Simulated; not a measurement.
# N2H12B2Sr2Cd4, a composed functional: a self-consistent calculation at fixed positions

Program: an electronic-structure code (development build), plane waves with its own PAW datasets. The cell is a stack of two films. It was generated, and needn't be a real material.

## Input

Lengths are in Å, energies in eV and positions fractional. Keys for the starting density, mixing and convergence are left out.

```yaml
crystal:
  lattice:
    - [6.923822, 0.113209, -0.111841]
    - [0.272629, -5.934107, 0.038455]
    - [-0.131708, -0.059646, 7.757515]
  atoms:
    - { symbol: "N", position: [0.127173, 0.696816, 0.220853] }
    - { symbol: "N", position: [0.641834, 0.196958, 0.246237] }
    - { symbol: H, position: [0.218423, 0.695171, 0.340678] }
    - { symbol: H, position: [0.534619, 0.201147, 0.157053] }
    - { symbol: H, position: [0.029079, 0.833152, 0.226305] }
    - { symbol: H, position: [0.648065, 0.075226, 0.305101] }
    - { symbol: H, position: [0.039299, 0.570185, 0.236919] }
    - { symbol: H, position: [0.636122, 0.346218, 0.313456] }
    - { symbol: B, position: [0.257206, 0.688078, 0.08507] }
    - { symbol: B, position: [0.825258, 0.195844, 0.134695] }
    - { symbol: H, position: [0.6763, 0.686283, 0.364183] }
    - { symbol: H, position: [0.946782, 0.17945, 0.187721] }
    - { symbol: H, position: [0.345953, 0.881787, 0.055968] }
    - { symbol: H, position: [0.830482, 0.009175, 0.046599] }
    - { symbol: H, position: [0.341084, 0.505465, 0.041527] }
    - { symbol: H, position: [0.830826, 0.386331, 0.054592] }
    - { symbol: Sr, position: [0.998692, 0.2504, 0.495635] }
    - { symbol: Sr, position: [0.454466, 0.520309, 0.774824] }
    - { symbol: Cd, position: [0.93267, 0.757705, 0.66001] }
    - { symbol: Cd, position: [0.208158, 0.030935, 0.878621] }
    - { symbol: Cd, position: [0.528533, 0.020305, 0.598918] }
    - { symbol: Cd, position: [0.956735, 0.468788, 0.951733] }
kpoints:
  mp_grid: { grid: [3, 3, 3], shift: [0.5, 0.0, 0.5] }
magnetization:
  spin_polarized: false
scf:
  occupations: { method: fermi_dirac }
  lower_state_search: "off"
hamiltonian:
  pseudopotentials: { kind: paw }
  xc:
    exchange: { pbe: { weight: 1.0, kappa: 0.843, mu: 0.1252 } }
    correlation: pbesol
basis:
  ecutwfc: 420
```

## Result

- Free energy: -40974.5268 eV per cell, -1862.4785 eV per atom (its zero depends on the PAW datasets)
- Energy extrapolated to zero smearing: -40974.4502 eV per cell
- Valence electrons: 128
- k-points at the start of the run: 14
- Spin: not polarised

Electrons near each atom are the smooth valence density's integral over a sphere (radii in Å: N 1.02, H 0.66, B 1.15, Sr 1.40, Cd 1.40). The spheres may overlap, only waves up to 11 Å⁻¹ are summed, and the values aren't ionic charges.

| Atom | Electrons |
|---|---|
| N 1 | 5.67 |
| N 2 | 5.79 |
| H 3 | 0.80 |
| H 4 | 0.98 |
| H 5 | 0.89 |
| H 6 | 1.34 |
| H 7 | 1.01 |
| H 8 | 0.91 |
| B 9 | 3.66 |
| B 10 | 4.01 |
| H 11 | 0.52 |
| H 12 | 1.06 |
| H 13 | 0.72 |
| H 14 | 0.69 |
| H 15 | 0.75 |
| H 16 | 1.10 |
| Sr 17 | 8.01 |
| Sr 18 | 8.01 |
| Cd 19 | 18.73 |
| Cd 20 | 18.79 |
| Cd 21 | 18.69 |
| Cd 22 | 19.19 |

Long-wave Fourier components of the smooth valence density, as its integral over the cell times exp(-iG·r), in electrons:

| h k l | d, Å | Re | Im |
|---|---|---|---|
| 0 0 1 | 7.754 | 6.70 | 33.3 |
| 1 0 0 | 6.919 | 23.1 | -2.68 |
| 0 1 0 | 5.937 | 10.7 | 2.02 |
| 1 0 -1 | 5.251 | 11.4 | -19.0 |
| 1 0 1 | 5.078 | 24.1 | -12.5 |
| 0 1 1 | 4.747 | -30.0 | 4.09 |
| 0 1 -1 | 4.682 | -7.37 | -15.9 |
| 1 1 0 | 4.574 | -18.4 | 0.04 |
| 1 -1 0 | 4.441 | -25.2 | -21.1 |
| 1 1 -1 | 3.959 | 2.93 | -3.69 |
| 1 1 1 | 3.920 | 12.7 | -40.9 |
| 1 -1 -1 | 3.908 | -21.1 | -20.6 |
| 0 0 2 | 3.877 | 4.21 | -8.37 |
| 1 -1 1 | 3.801 | 13.1 | 5.29 |

This state isn't known to be the ground state.
